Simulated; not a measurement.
# EuF2, PBE: a self-consistent calculation at fixed positions

Program: an electronic-structure code (development build), plane waves with its own PAW datasets. The cell is a known structure type with other elements put in, at an estimated volume. It was generated, and needn't be a real material.

## Input

Lengths are in Å, energies in eV and positions fractional. Keys for the starting density, mixing and convergence are left out.

```yaml
crystal:
  lattice:
    - [0.0, 3.01829086, 3.01829086]
    - [3.01829086, 0.0, 3.01829086]
    - [3.01829086, 3.01829086, 0.0]
  atoms:
    - { symbol: Eu, position: [0.0, 0.0, 0.0], spin: 7.0 }
    - { symbol: F, position: [0.25, 0.25, 0.25] }
    - { symbol: F, position: [0.75, 0.75, 0.75] }
kpoints:
  mp_grid: { grid: [5, 5, 5], shift: [0.0, 0.0, 0.0] }
magnetization:
  spin_polarized: true
scf:
  occupations: { method: fermi_dirac, width: 0.0115 }
hamiltonian:
  pseudopotentials: { kind: paw }
  xc: pbe
basis:
  ecutwfc: 420
```

## Result

- Free energy: -10388.8880 eV per cell, -3462.9627 eV per atom (its zero depends on the PAW datasets)
- Energy extrapolated to zero smearing: -10388.8878 eV per cell
- Valence electrons: 31
- k-points at the start of the run: 10
- Spin: collinear
- Total spin moment of the cell: about 7.0 μB

Electrons near each atom are the smooth valence density's integral over a sphere (radii in Å: Eu 1.40, F 0.96). The spheres may overlap, only waves up to 11 Å⁻¹ are summed, and the values aren't ionic charges. The spin moments are the program's own, from other spheres that don't overlap.

| Atom | Electrons | Spin moment, μB |
|---|---|---|
| Eu 1 | 14.78 | 6.79 |
| F 2 | 6.69 | 0.00 |
| F 3 | 6.69 | 0.00 |

Long-wave Fourier components of the smooth valence density, as its integral over the cell times exp(-iG·r), in electrons:

| h k l | d, Å | Re | Im |
|---|---|---|---|
| 0 0 1 | 3.485 | 11.1 | 0.00 |
| 0 1 0 | 3.485 | 11.1 | 0.00 |
| 1 0 0 | 3.485 | 11.1 | 0.00 |
| 1 1 1 | 3.485 | 11.1 | 0.00 |
| 0 1 1 | 3.018 | -1.24 | 0.00 |
| 1 0 1 | 3.018 | -1.24 | 0.00 |
| 1 1 0 | 3.018 | -1.24 | 0.00 |
| 0 1 -1 | 2.134 | 15.3 | 0.00 |
| 1 0 -1 | 2.134 | 15.3 | 0.00 |
| 1 1 2 | 2.134 | 15.3 | 0.00 |
| 1 2 1 | 2.134 | 15.3 | 0.00 |
| 1 -1 0 | 2.134 | 15.3 | 0.00 |
| 2 1 1 | 2.134 | 15.3 | 0.00 |
| 0 1 2 | 1.820 | 5.17 | 0.00 |

This state isn't known to be the ground state.
